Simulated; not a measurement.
# Cd2Se4O10, r2SCAN: a self-consistent calculation at fixed positions

Program: an electronic-structure code (development build), plane waves with its own PAW datasets. The cell is a slab in vacuum. It was generated, and needn't be a real material.

## Input

Lengths are in Å, energies in eV and positions fractional. Keys for the starting density, mixing and convergence are left out.

```yaml
crystal:
  lattice:
    - [6.987684, 0.0, 0.0]
    - [-2.616286, -6.621266, 0.0]
    - [0.0, 0.0, 20.905235]
  atoms:
    - { symbol: Cd, position: [0.501111, 0.673124, 0.44292978] }
    - { symbol: Cd, position: [0.877913, 0.71228, 0.56534236] }
    - { symbol: Se, position: [0.350395, 0.637472, 0.59340328] }
    - { symbol: Se, position: [0.954132, 0.24389, 0.53503966] }
    - { symbol: Se, position: [0.038876, 0.767491, 0.40659672] }
    - { symbol: Se, position: [0.437331, 0.155636, 0.47407264] }
    - { symbol: O, position: [0.218804, 0.773684, 0.57312269] }
    - { symbol: O, position: [0.793818, 0.371797, 0.55815421] }
    - { symbol: O, position: [0.157328, 0.611165, 0.43650796] }
    - { symbol: O, position: [0.598109, 0.041555, 0.4490298] }
    - { symbol: O, position: [0.51229, 0.667514, 0.54283574] }
    - { symbol: O, position: [0.896985, 0.041749, 0.58253853] }
    - { symbol: O, position: [0.842979, 0.73748, 0.45659034] }
    - { symbol: O, position: [0.469486, 0.340924, 0.42234315] }
    - { symbol: O, position: [0.18871, 0.384955, 0.56321917] }
    - { symbol: O, position: [0.201152, 0.01707, 0.44026418] }
kpoints:
  mp_grid: { grid: [3, 3, 1], shift: [0.0, 0.5, 0.0] }
magnetization:
  spin_polarized: false
scf:
  occupations: { method: fermi_dirac }
  lower_state_search: "off"
hamiltonian:
  pseudopotentials: { kind: paw }
  xc: r2scan
efield:
  axis: 3
  dipole_correction: true
basis:
  ecutwfc: 500
```

## Result

- Free energy: -44120.4882 eV per cell, -2757.5305 eV per atom (its zero depends on the PAW datasets)
- Energy extrapolated to zero smearing: -44120.4882 eV per cell
- Valence electrons: 164
- k-points at the start of the run: 5
- Spin: not polarised

Electrons near each atom are the smooth valence density's integral over a sphere (radii in Å: Cd 1.40, Se 1.40, O 0.95). The spheres may overlap, only waves up to 11 Å⁻¹ are summed, and the values aren't ionic charges.

| Atom | Electrons |
|---|---|
| Cd 1 | 18.60 |
| Cd 2 | 18.49 |
| Se 3 | 17.56 |
| Se 4 | 16.73 |
| Se 5 | 16.30 |
| Se 6 | 16.82 |
| O 7 | 5.84 |
| O 8 | 5.69 |
| O 9 | 5.69 |
| O 10 | 5.73 |
| O 11 | 6.09 |
| O 12 | 5.76 |
| O 13 | 5.80 |
| O 14 | 5.78 |
| O 15 | 5.89 |
| O 16 | 5.82 |

Long-wave Fourier components of the smooth valence density, as its integral over the cell times exp(-iG·r), in electrons:

| h k l | d, Å | Re | Im |
|---|---|---|---|
| 0 0 1 | 20.905 | -149 | 2.68 |
| 0 0 2 | 10.453 | 109 | -4.24 |
| 0 0 3 | 6.968 | -55.8 | 4.00 |
| 0 1 0 | 6.621 | -13.0 | 35.6 |
| 1 0 0 | 6.499 | 2.29 | -8.46 |
| 0 1 1 | 6.312 | 12.4 | -36.5 |
| 0 1 -1 | 6.312 | 9.54 | -22.5 |
| 1 0 1 | 6.206 | -4.41 | 14.5 |
| 1 0 -1 | 6.206 | 2.57 | -1.98 |
| 1 -1 0 | 5.831 | 3.84 | 0.69 |
| 1 -1 1 | 5.617 | -19.5 | -2.14 |
| 1 -1 -1 | 5.617 | 12.3 | 0.57 |
| 0 1 2 | 5.593 | -8.38 | 25.6 |
| 0 1 -2 | 5.593 | -2.73 | 1.10 |

This state isn't known to be the ground state.
